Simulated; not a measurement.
# LuKS2, a composed functional: a self-consistent calculation at fixed positions

Program: an electronic-structure code (development build), plane waves with its own PAW datasets. The cell is strained, with displaced atoms. It was generated, and needn't be a real material.

## Input

Lengths are in Å, energies in eV and positions fractional. Keys for the starting density, mixing and convergence are left out.

```yaml
crystal:
  lattice:
    - [3.940511, 0.007875, 0.023201]
    - [-1.963435, 3.434412, -0.019387]
    - [-1.925151, 1.12558, 7.152617]
  atoms:
    - { symbol: Lu, position: [0.481161, 0.506636, 0.496325] }
    - { symbol: K, position: [0.001746, 0.999891, 0.005104] }
    - { symbol: S, position: [0.20242, 0.75691, 0.701263] }
    - { symbol: S, position: [0.794974, 0.225401, 0.302996] }
kpoints:
  mp_grid: { grid: [3, 3, 2], shift: [0, 0, 0] }
magnetization:
  spin_polarized: false
scf:
  occupations: { method: fermi_dirac }
hamiltonian:
  pseudopotentials: { kind: paw }
  xc:
    exchange: pbe
    correlation: pbe
    exx: { coeff: 0.414, omega: 0.11 }
basis:
  ecutwfc: 420
```

## Result

The hybrid ran on the mesh above. Its free energy and density were then corrected to a 5×5×3 mesh, by adding the change that a PBE run showed between the two meshes.

- Free energy: -18085.7297 eV per cell, -4521.4324 eV per atom (its zero depends on the PAW datasets)
- Valence electrons: 46
- k-points at the start of the run: 10
- Spin: not polarised

Electrons near each atom are the smooth valence density's integral over a sphere (radii in Å: Lu 1.40, K 1.40, S 1.32). The spheres may overlap, only waves up to 11 Å⁻¹ are summed, and the values aren't ionic charges.

| Atom | Electrons |
|---|---|
| Lu 1 | 22.81 |
| K 2 | 7.88 |
| S 3 | 5.46 |
| S 4 | 5.50 |

Long-wave Fourier components of the smooth valence density, as its integral over the cell times exp(-iG·r), in electrons:

| h k l | d, Å | Re | Im |
|---|---|---|---|
| 0 0 1 | 7.166 | -18.4 | -0.71 |
| 0 0 2 | 3.583 | 18.9 | 0.64 |
| 0 1 0 | 3.398 | -12.0 | 0.80 |
| 1 0 0 | 3.386 | -10.6 | -2.20 |
| 1 -1 -1 | 3.364 | -12.9 | -2.37 |
| 0 1 1 | 3.271 | 17.3 | -0.77 |
| 1 -1 0 | 3.265 | 17.4 | 3.09 |
| 1 0 -1 | 3.256 | 17.1 | 1.70 |
| 0 1 -1 | 2.902 | 26.4 | -0.60 |
| 1 0 1 | 2.899 | 25.7 | 2.12 |
| 1 -1 -2 | 2.865 | 26.3 | 2.04 |
| 1 -1 1 | 2.690 | -8.43 | -3.31 |
| 0 1 2 | 2.679 | -9.28 | -0.28 |
| 1 0 -2 | 2.668 | -9.97 | -0.88 |

This state isn't known to be the ground state.
